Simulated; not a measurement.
# B6Li2Ho2, r2SCAN +U: a self-consistent calculation at fixed positions

Program: an electronic-structure code (development build), plane waves with its own PAW datasets. The cell is a known structure type with other elements put in, at an estimated volume. It was generated, and needn't be a real material.

## Input

Lengths are in Å, energies in eV and positions fractional. Keys for the starting density, mixing and convergence are left out.

```yaml
crystal:
  lattice:
    - [7.21038706, 0.0, 0.0]
    - [0.0, 3.60519353, 0.0]
    - [0.0, 0.0, 3.60519353]
  atoms:
    - { symbol: B, position: [0.25, 0.0, 0.0], spin: 0.0 }
    - { symbol: B, position: [0.75, 0.0, 0.0], spin: 0.0 }
    - { symbol: B, position: [0.0, 0.5, 0.0], spin: 0.0 }
    - { symbol: B, position: [0.5, 0.5, 0.0], spin: 0.0 }
    - { symbol: B, position: [0.0, 0.0, 0.5], spin: 0.0 }
    - { symbol: B, position: [0.5, 0.0, 0.5], spin: 0.0 }
    - { symbol: Li, position: [0.0, 0.0, 0.0], spin: 0.0 }
    - { symbol: Li, position: [0.5, 0.0, 0.0], spin: 0.0 }
    - { symbol: Ho, position: [0.25, 0.5, 0.5], spin: 4.0 }
    - { symbol: Ho, position: [0.75, 0.5, 0.5], spin: -4.0 }
kpoints:
  mp_grid: { grid: [3, 5, 5], shift: [0.5, 0.0, 0.0] }
magnetization:
  spin_polarized: true
scf:
  occupations: { method: fermi_dirac }
hamiltonian:
  pseudopotentials: { kind: paw }
  xc: r2scan
  hubbard:
    projectors: all-electron-ortho-atomic
    sites: [{ species: Ho, l: f, u_eff: 5.55 }]
basis:
  ecutwfc: 500
```

## Result

- Free energy: -24002.0729 eV per cell, -2400.2073 eV per atom (its zero depends on the PAW datasets)
- Energy extrapolated to zero smearing: -24002.0096 eV per cell
- Valence electrons: 66
- k-points at the start of the run: 38 (the crystal's symmetry wasn't imposed)
- Spin: collinear
- Total spin moment of the cell: about 0.0 μB

Electrons near each atom are the smooth valence density's integral over a sphere (radii in Å: B 1.15, Li 1.40, Ho 1.40). The spheres may overlap, only waves up to 11 Å⁻¹ are summed, and the values aren't ionic charges. The spin moments are the program's own, from other spheres that don't overlap.

| Atom | Electrons | Spin moment, μB |
|---|---|---|
| B 1 | 2.67 | 0.00 |
| B 2 | 2.67 | 0.00 |
| B 3 | 2.67 | 0.00 |
| B 4 | 2.67 | 0.00 |
| B 5 | 2.67 | 0.00 |
| B 6 | 2.67 | 0.00 |
| Li 7 | 5.52 | 0.00 |
| Li 8 | 5.52 | 0.00 |
| Ho 9 | 19.28 | 4.03 |
| Ho 10 | 19.28 | -4.03 |

Long-wave Fourier components of the smooth valence density, as its integral over the cell times exp(-iG·r), in electrons:

| h k l | d, Å | Re | Im |
|---|---|---|---|
| 0 0 1 | 3.605 | -22.5 | 0.00 |
| 0 1 0 | 3.605 | -22.5 | 0.00 |
| 2 0 0 | 3.605 | -22.5 | 0.00 |
| 0 1 1 | 2.549 | 25.2 | 0.00 |
| 0 1 -1 | 2.549 | 25.2 | 0.00 |
| 2 0 1 | 2.549 | 25.2 | 0.00 |
| 2 0 -1 | 2.549 | 25.2 | 0.00 |
| 2 1 0 | 2.549 | 25.2 | 0.00 |
| 2 -1 0 | 2.549 | 25.2 | 0.00 |
| 2 1 1 | 2.082 | -19.2 | 0.00 |
| 2 1 -1 | 2.082 | -19.2 | 0.00 |
| 2 -1 1 | 2.082 | -19.2 | 0.00 |
| 2 -1 -1 | 2.082 | -19.2 | 0.00 |
| 0 0 2 | 1.803 | 20.1 | 0.00 |

This state isn't known to be the ground state. An open f shell has many self-consistent states, and a run often ends in a higher one.
